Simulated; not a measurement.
# OsLi, r2SCAN: a self-consistent calculation at fixed positions

Program: an electronic-structure code (development build), plane waves with its own PAW datasets. The cell is a known structure type with other elements put in, at an estimated volume. It was generated, and needn't be a real material.

## Input

Lengths are in Å, energies in eV and positions fractional. Keys for the starting density, mixing and convergence are left out.

```yaml
crystal:
  lattice:
    - [2.07954584, 1.20062371, 1.72023997]
    - [-2.07954584, 1.20062371, 1.72023997]
    - [0.0, -2.40125637, 1.72023997]
  atoms:
    - { symbol: Os, position: [0.0, 0.0, 0.0] }
    - { symbol: Li, position: [0.5, 0.5, 0.5] }
kpoints:
  mp_grid: { grid: [6, 6, 6], shift: [0.5, 0.5, 0.5] }
magnetization:
  spin_polarized: false
scf:
  occupations: { method: fermi_dirac, width: 0.0175 }
  lower_state_search: "off"
hamiltonian:
  pseudopotentials: { kind: paw }
  xc: r2scan
basis:
  ecutwfc: 500
```

## Result

- Free energy: -11601.0418 eV per cell, -5800.5209 eV per atom (its zero depends on the PAW datasets)
- Energy extrapolated to zero smearing: -11601.0402 eV per cell
- Valence electrons: 19
- k-points at the start of the run: 28
- Spin: not polarised

Electrons near each atom are the smooth valence density's integral over a sphere (radii in Å: Os 1.40, Li 1.40). The spheres may overlap, only waves up to 11 Å⁻¹ are summed, and the values aren't ionic charges.

| Atom | Electrons |
|---|---|
| Os 1 | 14.66 |
| Li 2 | 3.72 |

Long-wave Fourier components of the smooth valence density, as its integral over the cell times exp(-iG·r), in electrons:

| h k l | d, Å | Re | Im |
|---|---|---|---|
| 0 0 1 | 2.954 | 6.99 | 0.00 |
| 0 1 0 | 2.954 | 6.99 | 0.00 |
| 1 0 0 | 2.954 | 6.99 | 0.00 |
| 0 1 1 | 2.098 | 7.07 | 0.00 |
| 1 1 0 | 2.098 | 7.07 | 0.00 |
| 1 0 1 | 2.098 | 7.07 | 0.00 |
| 0 1 -1 | 2.079 | 6.98 | 0.00 |
| 1 0 -1 | 2.079 | 6.98 | 0.00 |
| 1 -1 0 | 2.079 | 6.98 | 0.00 |
| 1 1 1 | 1.720 | 2.38 | 0.00 |
| 1 1 -1 | 1.700 | 2.29 | 0.00 |
| 1 -1 1 | 1.700 | 2.29 | 0.00 |
| 1 -1 -1 | 1.700 | 2.29 | 0.00 |
| 0 0 2 | 1.477 | 3.71 | 0.00 |

This state isn't known to be the ground state.
